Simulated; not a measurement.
# Au2Sm2, r2SCAN +U: a self-consistent calculation at fixed positions

Program: an electronic-structure code (development build), plane waves with its own PAW datasets. The cell is strained, with displaced atoms. It was generated, and needn't be a real material.

## Input

Lengths are in Å, energies in eV and positions fractional. Keys for the starting density, mixing and convergence are left out.

```yaml
crystal:
  lattice:
    - [3.643707, -0.022132, -3.595143]
    - [0.024009, 3.54054, 0.046141]
    - [3.632679, 0.070149, 3.584115]
  atoms:
    - { symbol: Au, position: [0.943825, 0.951673, 0.00125] }
    - { symbol: Au, position: [0.500927, 0.020549, 0.529058] }
    - { symbol: Sm, position: [0.949931, 0.541316, 0.548823] }
    - { symbol: Sm, position: [0.461142, 0.489696, 0.990151] }
kpoints:
  mp_grid: { grid: [4, 5, 4], shift: [0.5, 0.5, 0.0] }
magnetization:
  spin_polarized: false
scf:
  occupations: { method: fermi_dirac }
hamiltonian:
  pseudopotentials: { kind: paw }
  xc: r2scan
  hubbard:
    projectors: all-electron-ortho-atomic
    sites: [{ species: Au, l: d, u_eff: 7.37 }]
basis:
  ecutwfc: 500
```

## Result

- Free energy: -42833.6904 eV per cell, -10708.4226 eV per atom (its zero depends on the PAW datasets)
- Energy extrapolated to zero smearing: -42833.5336 eV per cell
- Valence electrons: 70
- k-points at the start of the run: 40
- Spin: not polarised

Electrons near each atom are the smooth valence density's integral over a sphere (radii in Å: Au 1.40, Sm 1.40). The spheres may overlap, only waves up to 11 Å⁻¹ are summed, and the values aren't ionic charges.

| Atom | Electrons |
|---|---|
| Au 1 | 18.10 |
| Au 2 | 18.11 |
| Sm 3 | 13.80 |
| Sm 4 | 13.76 |

Eigenvalues of the Hubbard occupation matrices (for one spin):

- Au 1 5d: 0.97 0.97 0.97 0.98 0.98
- Au 2 5d: 0.97 0.97 0.97 0.97 0.98

Long-wave Fourier components of the smooth valence density, as its integral over the cell times exp(-iG·r), in electrons:

| h k l | d, Å | Re | Im |
|---|---|---|---|
| 1 0 0 | 5.118 | -1.24 | 6.50 |
| 0 0 1 | 5.101 | 0.83 | 7.35 |
| 1 0 1 | 3.638 | 6.38 | -1.10 |
| 1 0 -1 | 3.589 | 7.92 | -0.55 |
| 0 1 0 | 3.539 | 6.54 | 4.23 |
| 0 1 1 | 2.947 | -1.21 | 1.32 |
| 1 -1 0 | 2.924 | 1.30 | -3.99 |
| 1 1 0 | 2.899 | -2.67 | 10.6 |
| 0 1 -1 | 2.871 | -0.54 | 3.24 |
| 2 0 0 | 2.559 | 30.0 | 14.1 |
| 1 1 1 | 2.554 | 31.3 | 3.76 |
| 1 -1 -1 | 2.553 | 31.4 | 10.1 |
| 0 0 2 | 2.551 | 32.5 | -7.02 |
| 1 -1 1 | 2.520 | 33.6 | 3.44 |

This state isn't known to be the ground state.
